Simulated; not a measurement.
# Os2Cr6, BLYP: a self-consistent calculation at fixed positions

Program: an electronic-structure code (development build), plane waves with its own PAW datasets. The cell is strained, with displaced atoms. It was generated, and needn't be a real material.

## Input

Lengths are in Å, energies in eV and positions fractional. Keys for the starting density, mixing and convergence are left out.

```yaml
crystal:
  lattice:
    - [4.847399, -0.003315, -0.013131]
    - [-0.003315, 4.641455, 0.086349]
    - [-0.013131, 0.086349, 4.596972]
  atoms:
    - { symbol: Os, position: [0.007623, 0.992015, 0.029623] }
    - { symbol: Os, position: [0.513698, 0.479282, 0.457946] }
    - { symbol: Cr, position: [0.19361, 0.001069, 0.497052] }
    - { symbol: Cr, position: [0.462133, 0.791768, 0.97536] }
    - { symbol: Cr, position: [0.755405, 0.975736, 0.528782] }
    - { symbol: Cr, position: [0.489876, 0.248409, 0.010134] }
    - { symbol: Cr, position: [0.975967, 0.458236, 0.751138] }
    - { symbol: Cr, position: [0.007713, 0.492115, 0.215571] }
kpoints:
  mp_grid: { grid: [4, 4, 4], shift: [0.5, 0.5, 0.5] }
magnetization:
  spin_polarized: false
scf:
  occupations: { method: fermi_dirac }
  lower_state_search: "off"
hamiltonian:
  pseudopotentials: { kind: paw }
  xc: blyp
basis:
  ecutwfc: 420
```

## Result

- Free energy: -43125.1225 eV per cell, -5390.6403 eV per atom (its zero depends on the PAW datasets)
- Energy extrapolated to zero smearing: -43124.9815 eV per cell
- Valence electrons: 116
- k-points at the start of the run: 32
- Spin: not polarised

Electrons near each atom are the smooth valence density's integral over a sphere (radii in Å: Os 1.40, Cr 1.40). The spheres may overlap, only waves up to 11 Å⁻¹ are summed, and the values aren't ionic charges.

| Atom | Electrons |
|---|---|
| Os 1 | 15.38 |
| Os 2 | 15.07 |
| Cr 3 | 14.07 |
| Cr 4 | 13.97 |
| Cr 5 | 13.96 |
| Cr 6 | 14.04 |
| Cr 7 | 13.93 |
| Cr 8 | 14.08 |

Long-wave Fourier components of the smooth valence density, as its integral over the cell times exp(-iG·r), in electrons:

| h k l | d, Å | Re | Im |
|---|---|---|---|
| 1 0 0 | 4.847 | 4.75 | -1.12 |
| 0 1 0 | 4.639 | 3.53 | -3.32 |
| 0 0 1 | 4.595 | 2.82 | -2.33 |
| 1 -1 0 | 3.354 | 0.96 | -1.81 |
| 1 1 0 | 3.349 | 2.10 | -3.12 |
| 1 0 -1 | 3.344 | 1.77 | -4.92 |
| 0 1 1 | 3.327 | -0.48 | 2.61 |
| 1 0 1 | 3.325 | -5.31 | -4.83 |
| 0 1 -1 | 3.205 | 0.37 | -3.05 |
| 1 -1 -1 | 2.749 | -6.01 | 3.96 |
| 1 1 1 | 2.737 | -0.91 | -4.03 |
| 1 1 -1 | 2.677 | -8.45 | 2.67 |
| 1 -1 1 | 2.670 | -14.2 | -4.50 |
| 2 0 0 | 2.424 | 30.6 | -0.25 |

This state isn't known to be the ground state.
